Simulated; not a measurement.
# SnLuAu2, a composed functional: a self-consistent calculation at fixed positions

Program: an electronic-structure code (development build), plane waves with its own PAW datasets. The cell is a known structure type with other elements put in, then strained and with its atoms displaced. It was generated, and needn't be a real material.

## Input

Lengths are in Å, energies in eV and positions fractional. Keys for the starting density, mixing and convergence are left out.

```yaml
crystal:
  lattice:
    - [-0.003633, 3.413649, 3.441298]
    - [3.44314, 0.043721, 3.393945]
    - [3.51051, 3.433666, -0.02365]
  atoms:
    - { symbol: Sn, position: [0.519222, 0.472049, 0.550431] }
    - { symbol: Lu, position: [0.99556, 0.033027, 0.98054] }
    - { symbol: Au, position: [0.276426, 0.200374, 0.205121] }
    - { symbol: Au, position: [0.738242, 0.795831, 0.747906] }
kpoints:
  mp_grid: { grid: [5, 5, 5], shift: [0.0, 0.5, 0.0] }
magnetization:
  spin_polarized: false
scf:
  occupations: { method: fermi_dirac }
  lower_state_search: "off"
hamiltonian:
  pseudopotentials: { kind: paw }
  xc:
    exchange: { pbe: { weight: 1.0, kappa: 0.691, mu: 0.2127 } }
    correlation: pbe
basis:
  ecutwfc: 420
```

## Result

- Free energy: -47005.7648 eV per cell, -11751.4412 eV per atom (its zero depends on the PAW datasets)
- Energy extrapolated to zero smearing: -47005.7433 eV per cell
- Valence electrons: 77
- k-points at the start of the run: 63
- Spin: not polarised

Electrons near each atom are the smooth valence density's integral over a sphere (radii in Å: Sn 1.40, Lu 1.40, Au 1.40). The spheres may overlap, only waves up to 11 Å⁻¹ are summed, and the values aren't ionic charges.

| Atom | Electrons |
|---|---|
| Sn 1 | 12.36 |
| Lu 2 | 22.96 |
| Au 3 | 18.01 |
| Au 4 | 17.98 |

Long-wave Fourier components of the smooth valence density, as its integral over the cell times exp(-iG·r), in electrons:

| h k l | d, Å | Re | Im |
|---|---|---|---|
| 0 0 1 | 4.010 | 13.9 | 6.11 |
| 1 0 0 | 3.979 | 6.36 | 1.92 |
| 1 1 1 | 3.974 | 1.25 | 0.44 |
| 0 1 0 | 3.907 | 17.7 | -5.66 |
| 0 1 1 | 3.478 | 3.98 | -6.68 |
| 1 1 0 | 3.429 | 1.54 | -1.94 |
| 1 0 1 | 3.401 | 0.50 | -3.68 |
| 1 0 -1 | 2.467 | 39.7 | -3.69 |
| 1 1 2 | 2.455 | 37.0 | 1.76 |
| 2 1 1 | 2.424 | 39.1 | -1.65 |
| 1 2 1 | 2.417 | 35.9 | -2.55 |
| 1 -1 0 | 2.409 | 37.5 | 0.57 |
| 0 1 -1 | 2.406 | 37.8 | -4.21 |
| 0 1 2 | 2.112 | 0.29 | 0.42 |

This state isn't known to be the ground state.
